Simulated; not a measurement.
# Ni4Ce4, PBE: a self-consistent calculation at fixed positions

Program: an electronic-structure code (development build), plane waves with its own PAW datasets. The cell is a known structure type with other elements put in, then strained and with its atoms displaced. It was generated, and needn't be a real material.

## Input

Lengths are in Å, energies in eV and positions fractional. Keys for the starting density, mixing and convergence are left out.

```yaml
crystal:
  lattice:
    - [7.907664, -0.026924, -0.029195]
    - [-0.01283, 3.76277, -0.004002]
    - [-0.020935, -0.006022, 5.632037]
  atoms:
    - { symbol: Ni, position: [0.038644, 0.240348, 0.610288] }
    - { symbol: Ni, position: [0.474689, 0.76324, 0.124771] }
    - { symbol: Ni, position: [0.522661, 0.23009, 0.86586] }
    - { symbol: Ni, position: [0.972644, 0.773462, 0.380176] }
    - { symbol: Ce, position: [0.163393, 0.266089, 0.088828] }
    - { symbol: Ce, position: [0.321294, 0.736772, 0.611173] }
    - { symbol: Ce, position: [0.675061, 0.228842, 0.412202] }
    - { symbol: Ce, position: [0.832699, 0.722219, 0.879936] }
kpoints:
  mp_grid: { grid: [3, 5, 3], shift: [0.0, 0.0, 0.5] }
magnetization:
  spin_polarized: false
scf:
  occupations: { method: fermi_dirac }
  lower_state_search: "off"
hamiltonian:
  pseudopotentials: { kind: paw }
  xc: pbe
basis:
  ecutwfc: 420
```

## Result

- Free energy: -49663.2715 eV per cell, -6207.9089 eV per atom (its zero depends on the PAW datasets)
- Energy extrapolated to zero smearing: -49662.9051 eV per cell
- Valence electrons: 120
- k-points at the start of the run: 23
- Spin: not polarised

Electrons near each atom are the smooth valence density's integral over a sphere (radii in Å: Ni 1.38, Ce 1.40). The spheres may overlap, only waves up to 11 Å⁻¹ are summed, and the values aren't ionic charges.

| Atom | Electrons |
|---|---|
| Ni 1 | 17.81 |
| Ni 2 | 17.63 |
| Ni 3 | 17.70 |
| Ni 4 | 17.75 |
| Ce 5 | 9.43 |
| Ce 6 | 9.42 |
| Ce 7 | 9.41 |
| Ce 8 | 9.42 |

Long-wave Fourier components of the smooth valence density, as its integral over the cell times exp(-iG·r), in electrons:

| h k l | d, Å | Re | Im |
|---|---|---|---|
| 1 0 0 | 7.907 | 0.95 | -1.46 |
| 0 0 1 | 5.632 | -2.44 | 2.39 |
| 1 0 -1 | 4.604 | -33.9 | 0.72 |
| 1 0 1 | 4.571 | -32.2 | -1.91 |
| 2 0 0 | 3.954 | 42.3 | -1.84 |
| 0 1 0 | 3.763 | 4.82 | -0.09 |
| 1 -1 0 | 3.407 | 0.23 | 0.92 |
| 1 1 0 | 3.389 | -2.10 | 0.93 |
| 2 0 -1 | 3.247 | -2.99 | 3.41 |
| 2 0 1 | 3.225 | 3.74 | 0.45 |
| 0 1 -1 | 3.132 | -28.3 | 2.37 |
| 0 1 1 | 3.126 | 25.4 | -0.26 |
| 1 -1 -1 | 2.917 | -2.20 | 0.32 |
| 1 -1 1 | 2.913 | 3.96 | -0.71 |

This state isn't known to be the ground state.
